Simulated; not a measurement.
# Cu2Te2, r2SCAN with spin-orbit coupling: a self-consistent calculation at fixed positions

Program: an electronic-structure code (development build), plane waves with its own PAW datasets. The cell is strained, with displaced atoms. It was generated, and needn't be a real material.

## Input

Lengths are in Å, energies in eV and positions fractional. Keys for the starting density, mixing and convergence are left out.

```yaml
crystal:
  lattice:
    - [3.061535, -0.06616, -0.096233]
    - [-0.085795, 4.150572, -0.036183]
    - [-0.212955, -0.061745, 6.661234]
  atoms:
    - { symbol: Cu, position: [0.017668, 0.481234, 0.439204], spin: 1, spin_axis: [-0.03195, -0.00926, 0.99945] }
    - { symbol: Cu, position: [0.466716, 0.00503, 0.547326], spin: 1, spin_axis: [-0.03195, -0.00926, 0.99945] }
    - { symbol: Te, position: [0.001103, 0.999218, 0.215092] }
    - { symbol: Te, position: [0.491931, 0.504158, 0.77457] }
kpoints:
  mp_grid: { grid: [6, 4, 3], shift: [0.5, 0.5, 0.0] }
magnetization:
  noncollinear: true
  spin_orbit: true
scf:
  occupations: { method: gaussian, width: 0.0244 }
hamiltonian:
  pseudopotentials: { kind: paw_fr }
  xc: r2scan
basis:
  ecutwfc: 500
```

## Result

- Free energy: -27226.0560 eV per cell, -6806.5140 eV per atom (its zero depends on the PAW datasets)
- Energy extrapolated to zero smearing: -27226.0560 eV per cell
- Valence electrons: 70
- k-points at the start of the run: 72
- Spin: spinor wavefunctions, with every site's spin moment under 0.01 μB

Electrons near each atom are the smooth valence density's integral over a sphere (radii in Å: Cu 1.40, Te 1.40). The spheres may overlap, only waves up to 11 Å⁻¹ are summed, and the values aren't ionic charges.

| Atom | Electrons |
|---|---|
| Cu 1 | 18.75 |
| Cu 2 | 18.74 |
| Te 3 | 14.19 |
| Te 4 | 14.19 |

Long-wave Fourier components of the smooth valence density, as its integral over the cell times exp(-iG·r), in electrons:

| h k l | d, Å | Re | Im |
|---|---|---|---|
| 0 0 1 | 6.650 | -28.4 | -1.25 |
| 0 1 0 | 4.147 | 0.11 | -2.09 |
| 0 1 -1 | 3.551 | 0.91 | 12.8 |
| 0 1 1 | 3.488 | -0.62 | -8.19 |
| 0 0 2 | 3.325 | 4.66 | 0.77 |
| 1 0 0 | 3.055 | 0.24 | -5.27 |
| 1 0 -1 | 2.846 | 0.10 | 31.2 |
| 1 0 1 | 2.711 | 1.37 | -21.7 |
| 0 1 -2 | 2.620 | 1.07 | 21.2 |
| 0 1 2 | 2.569 | 2.69 | -24.4 |
| 1 -1 0 | 2.512 | -10.1 | 0.37 |
| 1 1 0 | 2.410 | -10.7 | -2.22 |
| 1 -1 -1 | 2.382 | 25.0 | -0.79 |
| 1 0 -2 | 2.325 | -0.43 | -13.3 |

This state isn't known to be the ground state.
